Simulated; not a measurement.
# TeO2Tm2, PBE: a self-consistent calculation at fixed positions

Program: an electronic-structure code (development build), plane waves with its own PAW datasets. The cell is a known structure type with other elements put in, then strained and with its atoms displaced. It was generated, and needn't be a real material.

## Input

Lengths are in Å, energies in eV and positions fractional. Keys for the starting density, mixing and convergence are left out.

```yaml
crystal:
  lattice:
    - [0.007777, 3.840826, 0.004412]
    - [3.853729, 0.007777, -0.001728]
    - [1.933484, 1.917328, -6.066585]
  atoms:
    - { symbol: Te, position: [0.995465, 0.989482, 0.992748] }
    - { symbol: O, position: [0.283886, 0.709672, 0.528382] }
    - { symbol: O, position: [0.704983, 0.227274, 0.526321] }
    - { symbol: Tm, position: [0.338161, 0.369461, 0.294634] }
    - { symbol: Tm, position: [0.684691, 0.677191, 0.686485] }
kpoints:
  mp_grid: { grid: [5, 5, 3], shift: [0.5, 0.0, 0.0] }
magnetization:
  spin_polarized: false
scf:
  occupations: { method: fermi_dirac }
  lower_state_search: "off"
hamiltonian:
  pseudopotentials: { kind: paw }
  xc: pbe
basis:
  ecutwfc: 420
```

## Result

- Free energy: -33944.0353 eV per cell, -6788.8071 eV per atom (its zero depends on the PAW datasets)
- Energy extrapolated to zero smearing: -33943.6453 eV per cell
- Valence electrons: 74
- k-points at the start of the run: 38
- Spin: not polarised

Electrons near each atom are the smooth valence density's integral over a sphere (radii in Å: Te 1.40, O 0.95, Tm 1.40). The spheres may overlap, only waves up to 11 Å⁻¹ are summed, and the values aren't ionic charges.

| Atom | Electrons |
|---|---|
| Te 1 | 14.20 |
| O 2 | 5.70 |
| O 3 | 5.69 |
| Tm 4 | 20.84 |
| Tm 5 | 21.19 |

Long-wave Fourier components of the smooth valence density, as its integral over the cell times exp(-iG·r), in electrons:

| h k l | d, Å | Re | Im |
|---|---|---|---|
| 0 0 1 | 6.068 | -11.0 | 1.79 |
| 0 1 1 | 3.674 | -8.90 | 3.05 |
| 0 1 0 | 3.672 | -9.10 | 3.53 |
| 1 0 0 | 3.664 | -7.54 | 1.40 |
| 1 0 1 | 3.659 | -10.2 | 0.78 |
| 0 0 2 | 3.034 | -6.46 | -5.17 |
| 0 1 2 | 2.792 | 37.2 | 0.63 |
| 0 1 -1 | 2.789 | 37.7 | -5.55 |
| 1 0 -1 | 2.788 | 40.4 | -3.63 |
| 1 0 2 | 2.782 | 34.1 | 2.99 |
| 1 1 1 | 2.726 | 29.2 | -3.96 |
| 1 -1 0 | 2.715 | 29.8 | 3.19 |
| 1 1 0 | 2.487 | 2.56 | 5.35 |
| 1 1 2 | 2.486 | 9.92 | 1.08 |

This state isn't known to be the ground state.
